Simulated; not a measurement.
# Na4KP2, PBE with spin-orbit coupling: a self-consistent calculation at fixed positions

Program: an electronic-structure code (development build), plane waves with its own PAW datasets. The cell is a known structure type with other elements put in, at an estimated volume, with no exact symmetry. It was generated, and needn't be a real material.

## Input

Lengths are in Å, energies in eV and positions fractional. Keys for the starting density, mixing and convergence are left out.

```yaml
crystal:
  lattice:
    - [5.01442109, -0.1476509, -0.09459475]
    - [-2.63508058, 4.61274847, 0.05547199]
    - [-0.07497508, -3.00995698, 8.85682892]
  atoms:
    - { symbol: Na, position: [0.18636, 0.410307, 0.62651] }
    - { symbol: Na, position: [0.805348, 0.605477, 0.388374] }
    - { symbol: K, position: [0.975765, 0.967084, 0.001509] }
    - { symbol: P, position: [0.113064, 0.184136, 0.275246] }
    - { symbol: P, position: [0.914738, 0.803049, 0.725256] }
    - { symbol: Na, position: [0.36735, 0.774039, 0.199714] }
    - { symbol: Na, position: [0.592753, 0.191805, 0.797447] }
kpoints:
  mp_grid: { grid: [4, 4, 2], shift: [0.5, 0.5, 0.5] }
magnetization:
  noncollinear: true
  spin_orbit: true
scf:
  occupations: { method: fermi_dirac }
hamiltonian:
  pseudopotentials: { kind: paw_fr }
  xc: pbe
basis:
  ecutwfc: 420
```

## Result

- Free energy: -8994.4278 eV per cell, -1284.9183 eV per atom (its zero depends on the PAW datasets)
- Energy extrapolated to zero smearing: -8994.3820 eV per cell
- Valence electrons: 55
- k-points at the start of the run: 16
- Spin: spinor wavefunctions, with every site's spin moment under 0.01 μB

Electrons near each atom are the smooth valence density's integral over a sphere (radii in Å: Na 1.40, K 1.40, P 1.39). The spheres may overlap, only waves up to 11 Å⁻¹ are summed, and the values aren't ionic charges.

| Atom | Electrons |
|---|---|
| Na 1 | 8.24 |
| Na 2 | 8.24 |
| K 3 | 8.16 |
| P 4 | 4.31 |
| P 5 | 4.32 |
| Na 6 | 8.26 |
| Na 7 | 8.27 |

Long-wave Fourier components of the smooth valence density, as its integral over the cell times exp(-iG·r), in electrons:

| h k l | d, Å | Re | Im |
|---|---|---|---|
| 0 0 1 | 8.858 | -0.69 | 0.55 |
| 0 1 -1 | 4.467 | 2.84 | 0.40 |
| 1 -1 0 | 4.455 | 3.44 | -1.07 |
| 0 0 2 | 4.429 | -11.4 | -0.43 |
| 0 1 0 | 4.293 | 0.32 | 2.44 |
| 1 -1 1 | 4.213 | 0.94 | -0.98 |
| 1 0 0 | 4.205 | 5.71 | -0.76 |
| 1 0 -1 | 4.110 | 1.46 | 0.45 |
| 1 -1 -1 | 3.782 | -2.01 | 0.94 |
| 0 1 -2 | 3.741 | -1.14 | 0.52 |
| 1 0 1 | 3.549 | -4.41 | -0.58 |
| 0 1 1 | 3.452 | 28.6 | 1.20 |
| 1 0 -2 | 3.384 | 28.1 | 4.38 |
| 1 -1 2 | 3.375 | 28.8 | 0.42 |

This state isn't known to be the ground state.
